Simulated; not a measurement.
# Fe2Cr4S8, r2SCAN: a self-consistent calculation at fixed positions

Program: an electronic-structure code (development build), plane waves with its own PAW datasets. The cell matches entry 9012149 of the Crystallography Open Database, at 1.048 times its volume per atom.

## Input

Lengths are in Å, energies in eV and positions fractional. Keys for the starting density, mixing and convergence are left out.

```yaml
crystal:
  lattice:
    - [0.0, 5.078092, 5.078092]
    - [5.078092, 0.0, 5.078092]
    - [5.078092, 5.078092, 0.0]
  atoms:
    - { symbol: Fe, position: [0.0, 0.0, 0.0] }
    - { symbol: Fe, position: [0.25, 0.25, 0.25] }
    - { symbol: Cr, position: [0.625, 0.625, 0.625] }
    - { symbol: Cr, position: [0.125, 0.625, 0.625] }
    - { symbol: Cr, position: [0.625, 0.625, 0.125] }
    - { symbol: Cr, position: [0.625, 0.125, 0.625] }
    - { symbol: S, position: [0.383, 0.383, 0.383] }
    - { symbol: S, position: [0.399, 0.867, 0.867] }
    - { symbol: S, position: [0.383, 0.383, 0.851] }
    - { symbol: S, position: [0.867, 0.399, 0.867] }
    - { symbol: S, position: [0.851, 0.383, 0.383] }
    - { symbol: S, position: [0.867, 0.867, 0.867] }
    - { symbol: S, position: [0.383, 0.851, 0.383] }
    - { symbol: S, position: [0.867, 0.867, 0.399] }
kpoints:
  mp_grid: { grid: [3, 3, 3], shift: [0.0, 0.0, 0.0] }
magnetization:
  spin_polarized: false
scf:
  occupations: { method: gaussian, width: 0.0371 }
  lower_state_search: "off"
hamiltonian:
  pseudopotentials: { kind: paw }
  xc: r2scan
basis:
  ecutwfc: 500
```

## Result

- Free energy: -29749.6434 eV per cell, -2124.9745 eV per atom (its zero depends on the PAW datasets)
- Energy extrapolated to zero smearing: -29749.6373 eV per cell
- Valence electrons: 136
- k-points at the start of the run: 4
- Spin: not polarised

Electrons near each atom are the smooth valence density's integral over a sphere (radii in Å: Fe 1.40, Cr 1.40, S 1.32). The spheres may overlap, only waves up to 11 Å⁻¹ are summed, and the values aren't ionic charges.

| Atom | Electrons |
|---|---|
| Fe 1 | 15.53 |
| Fe 2 | 15.53 |
| Cr 3 | 13.24 |
| Cr 4 | 13.24 |
| Cr 5 | 13.24 |
| Cr 6 | 13.24 |
| S 7 | 5.38 |
| S 8 | 5.38 |
| S 9 | 5.38 |
| S 10 | 5.38 |
| S 11 | 5.38 |
| S 12 | 5.38 |
| S 13 | 5.38 |
| S 14 | 5.38 |

Long-wave Fourier components of the smooth valence density, as its integral over the cell times exp(-iG·r), in electrons:

| h k l | d, Å | Re | Im |
|---|---|---|---|
| 0 0 1 | 5.864 | -5.06 | 5.06 |
| 0 1 0 | 5.864 | -5.06 | 5.06 |
| 1 0 0 | 5.864 | -5.06 | 5.06 |
| 1 1 1 | 5.864 | -5.06 | -5.06 |
| 0 1 -1 | 3.591 | 25.1 | 0.00 |
| 1 0 -1 | 3.591 | 25.1 | 0.00 |
| 1 1 2 | 3.591 | 25.1 | 0.00 |
| 1 2 1 | 3.591 | 25.1 | 0.00 |
| 1 -1 0 | 3.591 | 25.1 | 0.00 |
| 2 1 1 | 3.591 | 25.1 | 0.00 |
| 0 1 2 | 3.062 | 24.5 | 24.5 |
| 0 2 1 | 3.062 | 24.5 | 24.5 |
| 1 0 2 | 3.062 | 24.5 | 24.5 |
| 1 1 -1 | 3.062 | 24.5 | -24.5 |

This state isn't known to be the ground state.
